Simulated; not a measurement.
# S4Cs2Pd3F, a composed functional: a self-consistent calculation at fixed positions

Program: an electronic-structure code (development build), plane waves with its own PAW datasets. The cell is a crystal's, with a point defect. It was generated, and needn't be a real material.

## Input

Lengths are in Å, energies in eV and positions fractional. Keys for the starting density, mixing and convergence are left out.

```yaml
crystal:
  lattice:
    - [3.216431, -0.062963, 5.441249]
    - [3.133731, -7.225351, 0.13279]
    - [3.27697, 0.164087, -5.475508]
  atoms:
    - { symbol: S, position: [0.581917, 0.233725, 0.213618] }
    - { symbol: S, position: [0.222834, 0.201925, 0.595119] }
    - { symbol: S, position: [0.441233, 0.811042, 0.76542] }
    - { symbol: S, position: [0.765988, 0.765343, 0.435474] }
    - { symbol: Cs, position: [0.172043, 0.672286, 0.189032] }
    - { symbol: Cs, position: [0.772906, 0.362644, 0.799605] }
    - { symbol: Pd, position: [0.467829, 0.003667, 0.449682] }
    - { symbol: Pd, position: [0.98466, 0.024852, 0.480459] }
    - { symbol: Pd, position: [0.499231, 0.005493, 0.031574] }
    - { symbol: F, position: [0.820998, 0.296309, 0.293112] }
kpoints:
  mp_grid: { grid: [4, 3, 4], shift: [0.0, 0.5, 0.0] }
magnetization:
  spin_polarized: false
scf:
  occupations: { method: gaussian, width: 0.0135 }
  lower_state_search: "off"
hamiltonian:
  pseudopotentials: { kind: paw }
  xc: { exchange: { b88: 0.81, pbe: 0.19 }, correlation: pbe }
basis:
  ecutwfc: 420
```

## Result

- Free energy: -36769.7868 eV per cell, -3676.9787 eV per atom (its zero depends on the PAW datasets)
- Energy extrapolated to zero smearing: -36769.7868 eV per cell
- Valence electrons: 103
- k-points at the start of the run: 26
- Spin: not polarised

Electrons near each atom are the smooth valence density's integral over a sphere (radii in Å: S 1.32, Cs 1.40, Pd 1.40, F 0.96). The spheres may overlap, only waves up to 11 Å⁻¹ are summed, and the values aren't ionic charges.

| Atom | Electrons |
|---|---|
| S 1 | 6.37 |
| S 2 | 5.43 |
| S 3 | 5.29 |
| S 4 | 5.29 |
| Cs 5 | 6.69 |
| Cs 6 | 6.70 |
| Pd 7 | 17.29 |
| Pd 8 | 17.62 |
| Pd 9 | 17.42 |
| F 10 | 6.94 |

Long-wave Fourier components of the smooth valence density, as its integral over the cell times exp(-iG·r), in electrons:

| h k l | d, Å | Re | Im |
|---|---|---|---|
| 0 1 0 | 7.269 | 44.2 | -9.04 |
| 1 0 -1 | 5.455 | -20.3 | -1.74 |
| 0 0 1 | 5.313 | -19.2 | -14.8 |
| 1 0 0 | 5.198 | -15.8 | 5.30 |
| 1 1 0 | 5.179 | -10.1 | -8.59 |
| 0 1 1 | 5.146 | -19.1 | -4.02 |
| 1 1 -1 | 4.452 | -18.9 | 6.87 |
| 1 -1 -1 | 4.279 | -20.7 | -14.1 |
| 0 1 -1 | 3.755 | -12.4 | 9.06 |
| 1 -1 0 | 3.661 | -24.0 | -2.29 |
| 1 2 0 | 3.642 | -23.4 | -9.77 |
| 0 2 0 | 3.634 | 19.2 | -1.36 |
| 0 2 1 | 3.582 | -13.7 | 2.24 |
| 1 1 1 | 3.245 | -0.09 | 5.01 |

This state isn't known to be the ground state.
